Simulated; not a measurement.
# LuRu2Si2, PBE: a self-consistent calculation at fixed positions

Program: an electronic-structure code (development build), plane waves with its own PAW datasets. The cell matches entry 1521571 of the Crystallography Open Database, at 1.003 times its volume per atom.

## Input

Lengths are in Å, energies in eV and positions fractional. Keys for the starting density, mixing and convergence are left out.

```yaml
crystal:
  lattice:
    - [0.0, 4.134615, 0.0]
    - [4.134615, 0.0, 0.0]
    - [2.067308, 2.067308, -4.709618]
  atoms:
    - { symbol: Lu, position: [0.0, 0.0, 0.0] }
    - { symbol: Ru, position: [0.75, 0.25, 0.5] }
    - { symbol: Ru, position: [0.25, 0.75, 0.5] }
    - { symbol: Si, position: [0.278, 0.278, 0.444] }
    - { symbol: Si, position: [0.722, 0.722, 0.556] }
kpoints:
  mp_grid: { grid: [5, 5, 4], shift: [0.5, 0.5, 0.5] }
magnetization:
  spin_polarized: false
scf:
  occupations: { method: fermi_dirac }
  lower_state_search: "off"
hamiltonian:
  pseudopotentials: { kind: paw }
  xc: pbe
basis:
  ecutwfc: 420
```

## Result

- Free energy: -27757.2664 eV per cell, -5551.4533 eV per atom (its zero depends on the PAW datasets)
- Energy extrapolated to zero smearing: -27757.1918 eV per cell
- Valence electrons: 65
- k-points at the start of the run: 30
- Spin: not polarised

Electrons near each atom are the smooth valence density's integral over a sphere (radii in Å: Lu 1.40, Ru 1.40, Si 1.40). The spheres may overlap, only waves up to 11 Å⁻¹ are summed, and the values aren't ionic charges.

| Atom | Electrons |
|---|---|
| Lu 1 | 22.92 |
| Ru 2 | 16.37 |
| Ru 3 | 16.37 |
| Si 4 | 5.56 |
| Si 5 | 5.56 |

Long-wave Fourier components of the smooth valence density, as its integral over the cell times exp(-iG·r), in electrons:

| h k l | d, Å | Re | Im |
|---|---|---|---|
| 0 0 1 | 4.710 | -9.47 | 0.00 |
| 0 1 1 | 3.786 | 18.7 | 0.00 |
| 1 0 1 | 3.786 | 18.7 | 0.00 |
| 0 1 0 | 3.786 | 18.7 | 0.00 |
| 1 0 0 | 3.786 | 18.7 | 0.00 |
| 1 1 1 | 2.924 | -0.15 | 0.00 |
| 1 -1 0 | 2.924 | -0.15 | 0.00 |
| 0 1 2 | 2.501 | 15.7 | 0.00 |
| 0 1 -1 | 2.501 | 15.7 | 0.00 |
| 1 0 2 | 2.501 | 15.7 | 0.00 |
| 1 0 -1 | 2.501 | 15.7 | 0.00 |
| 1 -1 1 | 2.484 | 30.0 | 0.00 |
| 1 -1 -1 | 2.484 | 30.0 | 0.00 |
| 1 1 0 | 2.484 | 30.0 | 0.00 |

This state isn't known to be the ground state.
